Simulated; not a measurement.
# F4P2N2Al, PBE: a self-consistent calculation at fixed positions

Program: an electronic-structure code (development build), plane waves with its own PAW datasets. The cell is a crystal's, with a point defect. It was generated, and needn't be a real material.

## Input

Lengths are in Å, energies in eV and positions fractional. Keys for the starting density, mixing and convergence are left out.

```yaml
crystal:
  lattice:
    - [4.285539, 2.662295, -0.204544]
    - [4.322115, -2.721375, -0.162713]
    - [0.205393, 0.037788, -5.122006]
  atoms:
    - { symbol: F, position: [0.420575, 0.832835, 0.927443] }
    - { symbol: F, position: [0.58285, 0.170977, 0.437258] }
    - { symbol: F, position: [0.180674, 0.565374, 0.93235] }
    - { symbol: F, position: [0.819799, 0.43144, 0.436646] }
    - { symbol: P, position: [0.134019, 0.857806, 0.002596] }
    - { symbol: P, position: [0.870077, 0.121026, 0.508769] }
    - { symbol: "N", position: [0.913158, 0.079134, 0.80176] }
    - { symbol: "N", position: [0.077459, 0.926964, 0.29141] }
    - { symbol: Al, position: [0.642404, 0.818024, 0.235781] }
kpoints:
  mp_grid: { grid: [4, 4, 4], shift: [0.5, 0.0, 0.0] }
magnetization:
  spin_polarized: true
scf:
  occupations: { method: fermi_dirac }
hamiltonian:
  pseudopotentials: { kind: paw }
  xc: pbe
total_charge: 1
basis:
  ecutwfc: 420
```

## Result

- Free energy: -6052.3722 eV per cell, -672.4858 eV per atom (its zero depends on the PAW datasets)
- Energy extrapolated to zero smearing: -6052.3719 eV per cell
- Valence electrons: 50
- k-points at the start of the run: 32
- Spin: collinear, with every site's spin moment under 0.01 μB

Electrons near each atom are the smooth valence density's integral over a sphere (radii in Å: F 0.96, P 1.39, N 1.02, Al 1.40). The spheres may overlap, only waves up to 11 Å⁻¹ are summed, and the values aren't ionic charges.

| Atom | Electrons |
|---|---|
| F 1 | 6.99 |
| F 2 | 6.98 |
| F 3 | 6.89 |
| F 4 | 6.91 |
| P 5 | 10.90 |
| P 6 | 10.58 |
| N 7 | 5.45 |
| N 8 | 5.56 |
| Al 9 | 2.23 |

Long-wave Fourier components of the smooth valence density, as its integral over the cell times exp(-iG·r), in electrons:

| h k l | d, Å | Re | Im |
|---|---|---|---|
| 0 0 1 | 5.108 | 0.29 | -0.99 |
| 0 1 0 | 4.591 | 6.85 | 1.18 |
| 1 0 0 | 4.531 | 5.11 | 1.37 |
| 1 1 0 | 4.293 | 12.5 | 0.17 |
| 1 0 1 | 3.490 | 3.49 | -16.2 |
| 0 1 1 | 3.468 | -1.58 | 15.0 |
| 1 1 1 | 3.429 | -0.53 | 0.87 |
| 0 1 -1 | 3.364 | 1.83 | 15.4 |
| 1 0 -1 | 3.297 | -3.07 | -15.8 |
| 1 1 -1 | 3.160 | 0.06 | -0.21 |
| 1 -1 0 | 2.691 | -12.8 | 0.54 |
| 0 0 2 | 2.554 | 9.71 | 17.7 |
| 1 2 0 | 2.542 | 11.5 | -0.45 |
| 2 1 0 | 2.512 | 10.5 | 0.35 |

This state isn't known to be the ground state.
